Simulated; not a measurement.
# Hf2Ge2Te2, r2SCAN: a self-consistent calculation at fixed positions

Program: an electronic-structure code (development build), plane waves with its own PAW datasets. The cell is a crystal's, with a point defect. It was generated, and needn't be a real material.

## Input

Lengths are in Å, energies in eV and positions fractional. Keys for the starting density, mixing and convergence are left out.

```yaml
crystal:
  lattice:
    - [3.876108, -0.00393, 0.109169]
    - [-0.00393, 3.998923, 0.003595]
    - [0.239777, 0.007896, 8.667673]
  atoms:
    - { symbol: Hf, position: [0.971438, 0.523489, 0.232685] }
    - { symbol: Hf, position: [0.618289, 0.003869, 0.726499] }
    - { symbol: Ge, position: [0.99887, 0.438897, 0.60701] }
    - { symbol: Te, position: [0.480993, 0.996735, 0.415637] }
    - { symbol: Te, position: [0.955924, 0.083711, 0.958654] }
    - { symbol: Ge, position: [0.515888, 0.51164, 0.954563] }
kpoints:
  mp_grid: { grid: [5, 5, 2], shift: [0.0, 0.5, 0.0] }
magnetization:
  spin_polarized: false
scf:
  occupations: { method: gaussian, width: 0.1754 }
  lower_state_search: "off"
hamiltonian:
  pseudopotentials: { kind: paw }
  xc: r2scan
basis:
  ecutwfc: 500
```

## Result

- Free energy: -54060.7885 eV per cell, -9010.1314 eV per atom (its zero depends on the PAW datasets)
- Energy extrapolated to zero smearing: -54060.7712 eV per cell
- Valence electrons: 112
- k-points at the start of the run: 26
- Spin: not polarised

Electrons near each atom are the smooth valence density's integral over a sphere (radii in Å: Hf 1.40, Ge 1.40, Te 1.40). The spheres may overlap, only waves up to 11 Å⁻¹ are summed, and the values aren't ionic charges.

| Atom | Electrons |
|---|---|
| Hf 1 | 23.70 |
| Hf 2 | 24.25 |
| Ge 3 | 13.01 |
| Te 4 | 14.17 |
| Te 5 | 14.47 |
| Ge 6 | 13.22 |

Long-wave Fourier components of the smooth valence density, as the integral over the cell of the density times exp(-iG·r), in electrons:

| h k l | d, Å | Re | Im |
|---|---|---|---|
| 0 0 1 | 8.658 | 2.84 | 8.25 |
| 0 0 2 | 4.329 | -12.0 | 0.84 |
| 0 1 0 | 3.999 | 0.34 | -6.40 |
| 1 0 0 | 3.872 | 4.51 | 20.1 |
| 0 1 1 | 3.633 | -0.63 | 24.8 |
| 0 1 -1 | 3.628 | -14.8 | -27.1 |
| 1 0 1 | 3.610 | -6.47 | -17.8 |
| 1 0 -1 | 3.463 | 15.7 | 23.9 |
| 1 0 2 | 2.969 | -3.67 | -30.0 |
| 0 1 2 | 2.940 | 0.06 | 8.07 |
| 0 1 -2 | 2.935 | 2.84 | -20.3 |
| 0 0 3 | 2.886 | 18.8 | 13.5 |
| 1 0 -2 | 2.809 | -9.93 | 6.17 |
| 1 -1 0 | 2.784 | -29.9 | 14.3 |

This state isn't known to be the ground state.
